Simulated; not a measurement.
# N2CoZnLi2, PBE: a self-consistent calculation at fixed positions

Program: an electronic-structure code (development build), plane waves with its own PAW datasets. The cell is a crystal's, with a point defect. It was generated, and needn't be a real material.

## Input

Lengths are in Å, energies in eV and positions fractional. Keys for the starting density, mixing and convergence are left out.

```yaml
crystal:
  lattice:
    - [-2.367447, 0.001826, 2.367942]
    - [2.362543, -0.006892, 2.363038]
    - [-0.008718, 4.751732, -0.005065]
  atoms:
    - { symbol: "N", position: [0.029942, 0.009894, 0.010069] }
    - { symbol: "N", position: [0.497662, 0.517491, 0.506086] }
    - { symbol: Co, position: [0.009574, 0.484798, 0.771794] }
    - { symbol: Zn, position: [0.478856, 0.010899, 0.233255] }
    - { symbol: Li, position: [0.978209, 0.506458, 0.213404] }
    - { symbol: Li, position: [0.520135, 0.017931, 0.752802] }
kpoints:
  mp_grid: { grid: [5, 5, 4], shift: [0.5, 0.0, 0.5] }
magnetization:
  spin_polarized: false
scf:
  occupations: { method: fermi_dirac }
  lower_state_search: "off"
hamiltonian:
  pseudopotentials: { kind: paw }
  xc: pbe
basis:
  ecutwfc: 420
```

## Result

- Free energy: -9621.8900 eV per cell, -1603.6483 eV per atom (its zero depends on the PAW datasets)
- Energy extrapolated to zero smearing: -9621.8275 eV per cell
- Valence electrons: 45
- k-points at the start of the run: 50
- Spin: not polarised

Electrons near each atom are the smooth valence density's integral over a sphere (radii in Å: N 1.02, Co 1.39, Zn 1.40, Li 1.40). The spheres may overlap, only waves up to 11 Å⁻¹ are summed, and the values aren't ionic charges.

| Atom | Electrons |
|---|---|
| N 1 | 5.01 |
| N 2 | 4.82 |
| Co 3 | 17.07 |
| Zn 4 | 12.11 |
| Li 5 | 4.31 |
| Li 6 | 4.09 |

Long-wave Fourier components of the smooth valence density, as its integral over the cell times exp(-iG·r), in electrons:

| h k l | d, Å | Re | Im |
|---|---|---|---|
| 0 0 1 | 4.752 | 3.67 | 4.59 |
| 1 0 0 | 3.348 | 4.32 | -2.19 |
| 0 1 0 | 3.341 | -4.29 | -1.85 |
| 0 1 -1 | 2.739 | 4.26 | 15.8 |
| 1 0 1 | 2.739 | 7.11 | 15.1 |
| 1 0 -1 | 2.736 | 7.83 | -16.5 |
| 0 1 1 | 2.728 | 5.92 | -17.2 |
| 0 0 2 | 2.376 | -15.5 | 0.21 |
| 1 1 0 | 2.365 | -16.2 | -1.55 |
| 1 -1 0 | 2.365 | -15.9 | -0.04 |
| 1 -1 1 | 2.120 | -5.62 | -4.00 |
| 1 1 -1 | 2.119 | -1.89 | 2.91 |
| 1 1 1 | 2.116 | -3.11 | -3.83 |
| 1 -1 -1 | 2.114 | 0.80 | 2.89 |

This state isn't known to be the ground state.
